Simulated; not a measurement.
# Mg3W2, r2SCAN: a self-consistent calculation at fixed positions

Program: an electronic-structure code (development build), plane waves with its own PAW datasets. The cell is a known structure type with other elements put in, at an estimated volume. It was generated, and needn't be a real material.

## Input

Lengths are in Å, energies in eV and positions fractional. Keys for the starting density, mixing and convergence are left out.

```yaml
crystal:
  lattice:
    - [2.082938, 3.60775, 0.0]
    - [-2.082938, 3.60775, 0.0]
    - [0.0, 0.0, 6.585417]
  atoms:
    - { symbol: Mg, position: [0.0, 0.0, 0.0] }
    - { symbol: W, position: [0.3333, 0.3334, 0.235] }
    - { symbol: W, position: [0.6667, 0.6666, 0.765] }
    - { symbol: Mg, position: [0.3333, 0.3334, 0.63] }
    - { symbol: Mg, position: [0.6667, 0.6666, 0.37] }
kpoints:
  mp_grid: { grid: [5, 5, 3], shift: [0.0, 0.0, 0.5] }
magnetization:
  spin_polarized: false
scf:
  occupations: { method: fermi_dirac }
  lower_state_search: "off"
hamiltonian:
  pseudopotentials: { kind: paw }
  xc: r2scan
basis:
  ecutwfc: 500
```

## Result

- Free energy: -26563.2162 eV per cell, -5312.6432 eV per atom (its zero depends on the PAW datasets)
- Energy extrapolated to zero smearing: -26563.1176 eV per cell
- Valence electrons: 58
- k-points at the start of the run: 24
- Spin: not polarised

Electrons near each atom are the smooth valence density's integral over a sphere (radii in Å: Mg 1.40, W 1.40). The spheres may overlap, only waves up to 11 Å⁻¹ are summed, and the values aren't ionic charges.

| Atom | Electrons |
|---|---|
| Mg 1 | 9.15 |
| W 2 | 12.30 |
| W 3 | 12.30 |
| Mg 4 | 9.51 |
| Mg 5 | 9.51 |

Long-wave Fourier components of the smooth valence density, as its integral over the cell times exp(-iG·r), in electrons:

| h k l | d, Å | Re | Im |
|---|---|---|---|
| 0 0 1 | 6.585 | -1.12 | 0.00 |
| 0 1 0 | 3.608 | -8.78 | 0.00 |
| 1 0 0 | 3.608 | -8.75 | 0.00 |
| 1 1 0 | 3.608 | -8.75 | 0.00 |
| 0 0 2 | 3.293 | -9.32 | 0.00 |
| 0 1 1 | 3.164 | 7.40 | 0.00 |
| 0 1 -1 | 3.164 | 15.6 | 0.00 |
| 1 0 1 | 3.164 | 7.40 | 0.00 |
| 1 0 -1 | 3.164 | 15.6 | 0.00 |
| 1 1 1 | 3.164 | 15.6 | 0.00 |
| 1 1 -1 | 3.164 | 7.40 | 0.00 |
| 0 1 2 | 2.432 | -0.57 | 0.00 |
| 0 1 -2 | 2.432 | 25.0 | 0.00 |
| 1 0 2 | 2.432 | -0.59 | 0.00 |

This state isn't known to be the ground state.
